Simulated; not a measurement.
# In2As2Sb2Cd2Ag2, a composed functional: a self-consistent calculation at fixed positions

Program: an electronic-structure code (development build), plane waves with its own PAW datasets. The cell is a stack of two films. It was generated, and needn't be a real material.

## Input

Lengths are in Å, energies in eV and positions fractional. Keys for the starting density, mixing and convergence are left out.

```yaml
crystal:
  lattice:
    - [4.472248, 0.018417, -0.025512]
    - [2.220175, -3.847668, 0.006238]
    - [-0.08644, -0.07431, 15.265763]
  atoms:
    - { symbol: In, position: [0.077524, 0.865759, 0.082414] }
    - { symbol: In, position: [0.461938, 0.161187, 0.305468] }
    - { symbol: As, position: [0.462018, 0.18496, 0.158809] }
    - { symbol: As, position: [0.765903, 0.406401, 0.357147] }
    - { symbol: Sb, position: [0.440624, 0.272204, 0.546526] }
    - { symbol: Sb, position: [0.782438, 0.663122, 0.787278] }
    - { symbol: Cd, position: [0.100838, 0.898412, 0.652537] }
    - { symbol: Cd, position: [0.449027, 0.295242, 0.935629] }
    - { symbol: Ag, position: [0.730612, 0.600922, 0.597096] }
    - { symbol: Ag, position: [0.138364, 0.922806, 0.853402] }
kpoints:
  mp_grid: { grid: [5, 5, 2], shift: [0.5, 0.5, 0.0] }
magnetization:
  spin_polarized: false
scf:
  occupations: { method: fermi_dirac, width: 0.1318 }
  lower_state_search: "off"
hamiltonian:
  pseudopotentials: { kind: paw }
  xc: { exchange: { slater: 0.58, rpbe: 0.42 }, correlation: pbe }
basis:
  ecutwfc: 420
```

## Result

- Free energy: -64553.3699 eV per cell, -6455.3370 eV per atom (its zero depends on the PAW datasets)
- Energy extrapolated to zero smearing: -64553.2538 eV per cell
- Valence electrons: 164
- k-points at the start of the run: 26
- Spin: not polarised

Electrons near each atom are the smooth valence density's integral over a sphere (radii in Å: In 1.40, As 1.40, Sb 1.40, Cd 1.40, Ag 1.40). The spheres may overlap, only waves up to 11 Å⁻¹ are summed, and the values aren't ionic charges.

| Atom | Electrons |
|---|---|
| In 1 | 11.32 |
| In 2 | 11.82 |
| As 3 | 14.17 |
| As 4 | 14.03 |
| Sb 5 | 13.13 |
| Sb 6 | 13.08 |
| Cd 7 | 18.83 |
| Cd 8 | 18.63 |
| Ag 9 | 18.34 |
| Ag 10 | 18.17 |

Long-wave Fourier components of the smooth valence density, as its integral over the cell times exp(-iG·r), in electrons:

| h k l | d, Å | Re | Im |
|---|---|---|---|
| 0 0 1 | 15.264 | -2.38 | 25.7 |
| 0 0 2 | 7.632 | -4.79 | -6.59 |
| 0 0 3 | 5.088 | 3.98 | 29.6 |
| 1 0 0 | 3.882 | -13.2 | -1.79 |
| 0 1 0 | 3.857 | 8.04 | -9.48 |
| 1 1 0 | 3.855 | 9.39 | 12.4 |
| 0 0 4 | 3.816 | -46.5 | -22.9 |
| 1 0 -1 | 3.776 | -4.09 | -45.9 |
| 1 0 1 | 3.750 | 3.12 | -0.40 |
| 0 1 1 | 3.748 | -16.8 | -0.66 |
| 1 1 -1 | 3.742 | -6.02 | 10.2 |
| 1 1 1 | 3.733 | 19.9 | 34.3 |
| 0 1 -1 | 3.731 | 53.3 | -5.49 |
| 1 0 -2 | 3.481 | -8.55 | -0.33 |

This state isn't known to be the ground state.
